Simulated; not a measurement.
# Ag3BO3, PBE: a self-consistent calculation at fixed positions

Program: an electronic-structure code (development build), plane waves with its own PAW datasets. The cell is strained, with displaced atoms. It was generated, and needn't be a real material.

## Input

Lengths are in Å, energies in eV and positions fractional. Keys for the starting density, mixing and convergence are left out.

```yaml
crystal:
  lattice:
    - [5.05966, 2.899172, 1.139098]
    - [-5.062091, 2.908503, 1.12615]
    - [0.006865, -5.824561, 1.175328]
  atoms:
    - { symbol: Ag, position: [0.493423, 0.515259, 0.005059] }
    - { symbol: Ag, position: [0.026813, 0.54326, 0.513784] }
    - { symbol: Ag, position: [0.501592, 0.036475, 0.512725] }
    - { symbol: B, position: [0.985627, 0.996549, 0.997382] }
    - { symbol: O, position: [0.866131, 0.143906, 0.995984] }
    - { symbol: O, position: [0.030069, 0.904829, 0.177402] }
    - { symbol: O, position: [0.135992, 0.000861, 0.881792] }
kpoints:
  mp_grid: { grid: [6, 6, 6], shift: [0.5, 0.5, 0.5] }
magnetization:
  spin_polarized: false
scf:
  occupations: { method: fermi_dirac }
  lower_state_search: "off"
hamiltonian:
  pseudopotentials: { kind: paw }
  xc: pbe
basis:
  ecutwfc: 420
```

## Result

- Free energy: -24628.1048 eV per cell, -3518.3007 eV per atom (its zero depends on the PAW datasets)
- Energy extrapolated to zero smearing: -24628.0940 eV per cell
- Valence electrons: 78
- k-points at the start of the run: 108
- Spin: not polarised

Electrons near each atom are the smooth valence density's integral over a sphere (radii in Å: Ag 1.40, B 1.15, O 0.95). The spheres may overlap, only waves up to 11 Å⁻¹ are summed, and the values aren't ionic charges.

| Atom | Electrons |
|---|---|
| Ag 1 | 17.88 |
| Ag 2 | 17.96 |
| Ag 3 | 18.01 |
| B 4 | 5.54 |
| O 5 | 5.81 |
| O 6 | 5.83 |
| O 7 | 5.84 |

Long-wave Fourier components of the smooth valence density, as its integral over the cell times exp(-iG·r), in electrons:

| h k l | d, Å | Re | Im |
|---|---|---|---|
| 1 -1 0 | 5.061 | -7.27 | -5.41 |
| 0 1 -1 | 5.048 | -7.65 | -2.21 |
| 1 0 -1 | 5.041 | -7.16 | 4.27 |
| 0 0 1 | 3.212 | -1.63 | 0.87 |
| 1 0 0 | 3.199 | -1.32 | -3.44 |
| 0 1 0 | 3.195 | -0.29 | 0.77 |
| 1 -2 1 | 2.921 | -14.4 | -2.55 |
| 2 -1 -1 | 2.916 | -13.2 | -5.49 |
| 1 1 -2 | 2.909 | -13.3 | 2.88 |
| 1 -1 1 | 2.715 | 37.9 | 2.83 |
| 1 -1 -1 | 2.708 | 38.4 | 8.95 |
| 1 1 -1 | 2.689 | 39.1 | -6.40 |
| 2 -2 0 | 2.530 | 28.0 | 0.82 |
| 0 2 -2 | 2.524 | 27.8 | -17.4 |

This state isn't known to be the ground state.
